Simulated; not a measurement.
# W4HgIn2, a composed functional: a self-consistent calculation at fixed positions

Program: an electronic-structure code (development build), plane waves with its own PAW datasets. The cell is a known structure type with other elements put in, at an estimated volume. It was generated, and needn't be a real material.

## Input

Lengths are in Å, energies in eV and positions fractional. Keys for the starting density, mixing and convergence are left out.

```yaml
crystal:
  lattice:
    - [0.0, 5.384447, 0.0]
    - [5.384447, 0.0, 0.0]
    - [2.692224, 2.692224, -5.511492]
  atoms:
    - { symbol: W, position: [0.367, 0.407, 0.726] }
    - { symbol: W, position: [0.593, 0.093, 0.274] }
    - { symbol: W, position: [0.907, 0.867, 0.726] }
    - { symbol: W, position: [0.133, 0.633, 0.274] }
    - { symbol: Hg, position: [0.0, 0.0, 0.0] }
    - { symbol: In, position: [0.75, 0.25, 0.5] }
    - { symbol: In, position: [0.5, 0.5, 0.0] }
kpoints:
  mp_grid: { grid: [2, 2, 2], shift: [0, 0, 0] }
magnetization:
  spin_polarized: false
scf:
  occupations: { method: fermi_dirac, width: 0.0735 }
hamiltonian:
  pseudopotentials: { kind: paw }
  xc: { exchange: pbesol, correlation: pbesol, exx: { coeff: 0.281 } }
basis:
  ecutwfc: 420
```

## Result

The hybrid ran on the mesh above. Its free energy and density were then corrected to a 4×4×3 mesh, by adding the change that a PBEsol run showed between the two meshes.

- Free energy: -65971.2521 eV per cell, -9424.4646 eV per atom (its zero depends on the PAW datasets)
- Valence electrons: 102
- k-points at the start of the run: 4
- Spin: not polarised

Electrons near each atom are the smooth valence density's integral over a sphere (radii in Å: W 1.40, Hg 1.40, In 1.40). The spheres may overlap, only waves up to 11 Å⁻¹ are summed, and the values aren't ionic charges.

| Atom | Electrons |
|---|---|
| W 1 | 12.34 |
| W 2 | 12.34 |
| W 3 | 12.34 |
| W 4 | 12.34 |
| Hg 5 | 19.35 |
| In 6 | 12.47 |
| In 7 | 12.37 |

Long-wave Fourier components of the smooth valence density, as its integral over the cell times exp(-iG·r), in electrons:

| h k l | d, Å | Re | Im |
|---|---|---|---|
| 0 0 1 | 5.511 | 10.3 | 0.00 |
| 0 1 0 | 4.838 | 6.10 | -6.23 |
| 0 1 1 | 4.838 | 6.10 | 6.23 |
| 1 0 0 | 4.838 | 6.10 | 6.23 |
| 1 0 1 | 4.838 | 6.10 | -6.23 |
| 1 -1 0 | 3.807 | 14.1 | 0.00 |
| 1 1 1 | 3.807 | 14.1 | 0.00 |
| 1 1 0 | 3.133 | 28.6 | 29.4 |
| 1 1 2 | 3.133 | 28.6 | -29.4 |
| 1 -1 1 | 3.133 | 28.6 | 29.4 |
| 1 -1 -1 | 3.133 | 28.6 | -29.4 |
| 0 1 2 | 3.035 | 4.88 | -9.54 |
| 0 1 -1 | 3.035 | 4.88 | 9.54 |
| 1 0 2 | 3.035 | 4.88 | 9.54 |

This state isn't known to be the ground state.
